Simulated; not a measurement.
# Te2SbAg, a composed functional: a self-consistent calculation at fixed positions

Program: an electronic-structure code (development build), plane waves with its own PAW datasets. The cell is strained, with displaced atoms. It was generated, and needn't be a real material.

## Input

Lengths are in Å, energies in eV and positions fractional. Keys for the starting density, mixing and convergence are left out.

```yaml
crystal:
  lattice:
    - [4.485878, 0.081626, 0.053489]
    - [0.081626, 4.193042, -0.101249]
    - [0.075644, -0.143187, 6.152966]
  atoms:
    - { symbol: Te, position: [0.060819, 0.08707, 0.014601] }
    - { symbol: Te, position: [0.580794, 0.53478, 0.524489] }
    - { symbol: Sb, position: [0.995242, 0.990418, 0.488098] }
    - { symbol: Ag, position: [0.482071, 0.54526, 0.014373] }
kpoints:
  mp_grid: { grid: [4, 4, 3], shift: [0.0, 0.0, 0.5] }
magnetization:
  spin_polarized: false
scf:
  occupations: { method: cold, width: 0.0812 }
  lower_state_search: "off"
hamiltonian:
  pseudopotentials: { kind: paw }
  xc: { exchange: r2scan, correlation: pbe }
basis:
  ecutwfc: 500
```

## Result

- Free energy: -28090.9506 eV per cell, -7022.7377 eV per atom (its zero depends on the PAW datasets)
- Energy extrapolated to zero smearing: -28090.9508 eV per cell
- Valence electrons: 66
- k-points at the start of the run: 26
- Spin: not polarised

Electrons near each atom are the smooth valence density's integral over a sphere (radii in Å: Te 1.40, Sb 1.40, Ag 1.40). The spheres may overlap, only waves up to 11 Å⁻¹ are summed, and the values aren't ionic charges.

| Atom | Electrons |
|---|---|
| Te 1 | 14.10 |
| Te 2 | 14.11 |
| Sb 3 | 12.97 |
| Ag 4 | 17.94 |

Long-wave Fourier components of the smooth valence density, as the integral over the cell of the density times exp(-iG·r), in electrons:

| h k l | d, Å | Re | Im |
|---|---|---|---|
| 0 0 1 | 6.146 | 4.46 | -1.66 |
| 1 0 0 | 4.482 | -3.44 | -0.07 |
| 0 1 0 | 4.187 | -5.03 | 1.32 |
| 1 0 1 | 3.667 | -6.07 | -13.1 |
| 1 0 -1 | 3.578 | -3.42 | -9.22 |
| 0 1 -1 | 3.541 | -3.44 | -2.56 |
| 0 1 1 | 3.386 | -4.43 | -6.22 |
| 1 1 0 | 3.120 | 35.0 | -15.6 |
| 0 0 2 | 3.073 | 40.0 | -5.61 |
| 1 -1 0 | 3.003 | 38.7 | 3.47 |
| 1 1 -1 | 2.803 | 2.11 | -2.77 |
| 1 1 1 | 2.762 | 2.35 | -5.00 |
| 1 -1 1 | 2.755 | 3.88 | 7.60 |
| 1 -1 -1 | 2.645 | 1.98 | 9.47 |

This state isn't known to be the ground state.
